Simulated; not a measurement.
# Nb2B2O8, PBEsol: a self-consistent calculation at fixed positions

Program: an electronic-structure code (development build), plane waves with its own PAW datasets. The cell is strained, with displaced atoms. It was generated, and needn't be a real material.

## Input

Lengths are in Å, energies in eV and positions fractional. Keys for the starting density, mixing and convergence are left out.

```yaml
crystal:
  lattice:
    - [-3.053942, 3.024562, 2.614791]
    - [3.076435, -3.064619, 2.685772]
    - [2.973113, 2.983789, -2.660247]
  atoms:
    - { symbol: Nb, position: [0.860853, 0.130268, 0.762159] }
    - { symbol: Nb, position: [0.129508, 0.876504, 0.244846] }
    - { symbol: B, position: [0.620794, 0.375506, 0.24528] }
    - { symbol: B, position: [0.377063, 0.627902, 0.741806] }
    - { symbol: O, position: [0.266626, 0.194937, 0.069269] }
    - { symbol: O, position: [0.194935, 0.636453, 0.923426] }
    - { symbol: O, position: [0.627472, 0.190511, 0.437758] }
    - { symbol: O, position: [0.205794, 0.259908, 0.558277] }
    - { symbol: O, position: [0.728888, 0.791343, 0.925763] }
    - { symbol: O, position: [0.788298, 0.711936, 0.409114] }
    - { symbol: O, position: [0.36201, 0.79742, 0.574089] }
    - { symbol: O, position: [0.80926, 0.382694, 0.085278] }
kpoints:
  mp_grid: { grid: [5, 5, 4], shift: [0.0, 0.5, 0.5] }
magnetization:
  spin_polarized: false
scf:
  occupations: { method: fermi_dirac, width: 0.1212 }
  lower_state_search: "off"
hamiltonian:
  pseudopotentials: { kind: paw }
  xc: pbesol
basis:
  ecutwfc: 420
```

## Result

- Free energy: -13792.7340 eV per cell, -1149.3945 eV per atom (its zero depends on the PAW datasets)
- Energy extrapolated to zero smearing: -13792.7340 eV per cell
- Valence electrons: 80
- k-points at the start of the run: 50
- Spin: not polarised

Electrons near each atom are the smooth valence density's integral over a sphere (radii in Å: Nb 1.40, B 1.15, O 0.95). The spheres may overlap, only waves up to 11 Å⁻¹ are summed, and the values aren't ionic charges.

| Atom | Electrons |
|---|---|
| Nb 1 | 12.33 |
| Nb 2 | 12.70 |
| B 3 | 5.87 |
| B 4 | 5.62 |
| O 5 | 6.01 |
| O 6 | 5.96 |
| O 7 | 5.97 |
| O 8 | 5.91 |
| O 9 | 6.00 |
| O 10 | 5.99 |
| O 11 | 6.04 |
| O 12 | 6.04 |

Long-wave Fourier components of the smooth valence density, as the integral over the cell of the density times exp(-iG·r), in electrons:

| h k l | d, Å | Re | Im |
|---|---|---|---|
| 1 -1 0 | 4.320 | -1.24 | -1.44 |
| 0 0 1 | 4.206 | 0.64 | -0.74 |
| 0 1 -1 | 4.004 | -7.03 | 0.25 |
| 0 1 0 | 4.002 | 7.28 | 0.38 |
| 1 0 -1 | 3.970 | 9.04 | 1.51 |
| 1 0 0 | 3.945 | 6.94 | 0.08 |
| 1 -1 -1 | 3.024 | 22.4 | 1.44 |
| 1 -1 1 | 3.003 | -21.6 | -1.36 |
| 1 1 -1 | 2.650 | 1.54 | -1.20 |
| 1 -2 0 | 2.441 | 1.89 | 0.49 |
| 1 -2 1 | 2.436 | 3.05 | -0.02 |
| 2 -1 -1 | 2.413 | -3.86 | 1.62 |
| 2 -1 0 | 2.402 | 1.13 | -0.64 |
| 0 1 -2 | 2.388 | 3.70 | -1.26 |

This state isn't known to be the ground state.
